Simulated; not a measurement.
# Pd2H8Rb4, PBE: a self-consistent calculation at fixed positions

Program: an electronic-structure code (development build), plane waves with its own PAW datasets. The cell is strained, with displaced atoms. It was generated, and needn't be a real material.

## Input

Lengths are in Å, energies in eV and positions fractional. Keys for the starting density, mixing and convergence are left out.

```yaml
crystal:
  lattice:
    - [5.744051, 0.086232, 0.004058]
    - [0.086232, 5.931981, -0.052464]
    - [0.005916, -0.076485, 8.640993]
  atoms:
    - { symbol: Pd, position: [0.998301, 0.00166, 0.99199] }
    - { symbol: Pd, position: [0.52159, 0.496006, 0.516377] }
    - { symbol: H, position: [0.212451, 0.217337, 0.99774] }
    - { symbol: H, position: [0.290458, 0.702465, 0.494628] }
    - { symbol: H, position: [0.810067, 0.797631, 0.97536] }
    - { symbol: H, position: [0.709044, 0.30495, 0.498194] }
    - { symbol: H, position: [0.969609, 0.981907, 0.193015] }
    - { symbol: H, position: [0.502366, 0.50306, 0.697681] }
    - { symbol: H, position: [0.489874, 0.503979, 0.300413] }
    - { symbol: H, position: [0.984349, 0.000184, 0.802298] }
    - { symbol: Rb, position: [0.995648, 0.50324, 0.24876] }
    - { symbol: Rb, position: [0.997901, 0.514272, 0.740471] }
    - { symbol: Rb, position: [0.514979, 0.023663, 0.237723] }
    - { symbol: Rb, position: [0.472649, 0.98569, 0.731443] }
kpoints:
  mp_grid: { grid: [3, 3, 2], shift: [0.0, 0.5, 0.0] }
magnetization:
  spin_polarized: false
scf:
  occupations: { method: fermi_dirac }
  lower_state_search: "off"
hamiltonian:
  pseudopotentials: { kind: paw }
  xc: pbe
basis:
  ecutwfc: 420
```

## Result

- Free energy: -27145.3282 eV per cell, -1938.9520 eV per atom (its zero depends on the PAW datasets)
- Energy extrapolated to zero smearing: -27145.3282 eV per cell
- Valence electrons: 80
- k-points at the start of the run: 10
- Spin: not polarised

Electrons near each atom are the smooth valence density's integral over a sphere (radii in Å: Pd 1.40, H 0.66, Rb 1.40). The spheres may overlap, only waves up to 11 Å⁻¹ are summed, and the values aren't ionic charges.

| Atom | Electrons |
|---|---|
| Pd 1 | 17.53 |
| Pd 2 | 17.62 |
| H 3 | 0.63 |
| H 4 | 0.63 |
| H 5 | 0.67 |
| H 6 | 0.73 |
| H 7 | 0.65 |
| H 8 | 0.72 |
| H 9 | 0.61 |
| H 10 | 0.68 |
| Rb 11 | 7.46 |
| Rb 12 | 7.47 |
| Rb 13 | 7.46 |
| Rb 14 | 7.46 |

Long-wave Fourier components of the smooth valence density, as its integral over the cell times exp(-iG·r), in electrons:

| h k l | d, Å | Re | Im |
|---|---|---|---|
| 0 0 1 | 8.640 | -0.61 | 2.69 |
| 0 1 0 | 5.929 | -0.21 | -0.09 |
| 1 0 0 | 5.742 | 0.36 | 2.22 |
| 0 1 -1 | 4.930 | 34.7 | 0.65 |
| 0 1 1 | 4.849 | 30.7 | -0.69 |
| 1 0 1 | 4.786 | 33.5 | -2.28 |
| 1 0 -1 | 4.778 | 30.7 | -1.05 |
| 0 0 2 | 4.320 | 5.71 | -4.31 |
| 1 1 0 | 4.187 | 9.49 | -0.78 |
| 1 -1 0 | 4.065 | 9.12 | -3.46 |
| 1 1 -1 | 3.785 | -5.11 | 0.06 |
| 1 1 1 | 3.752 | -0.12 | 4.04 |
| 1 -1 1 | 3.698 | 4.65 | 4.74 |
| 1 -1 -1 | 3.660 | 3.22 | 0.30 |

This state isn't known to be the ground state.
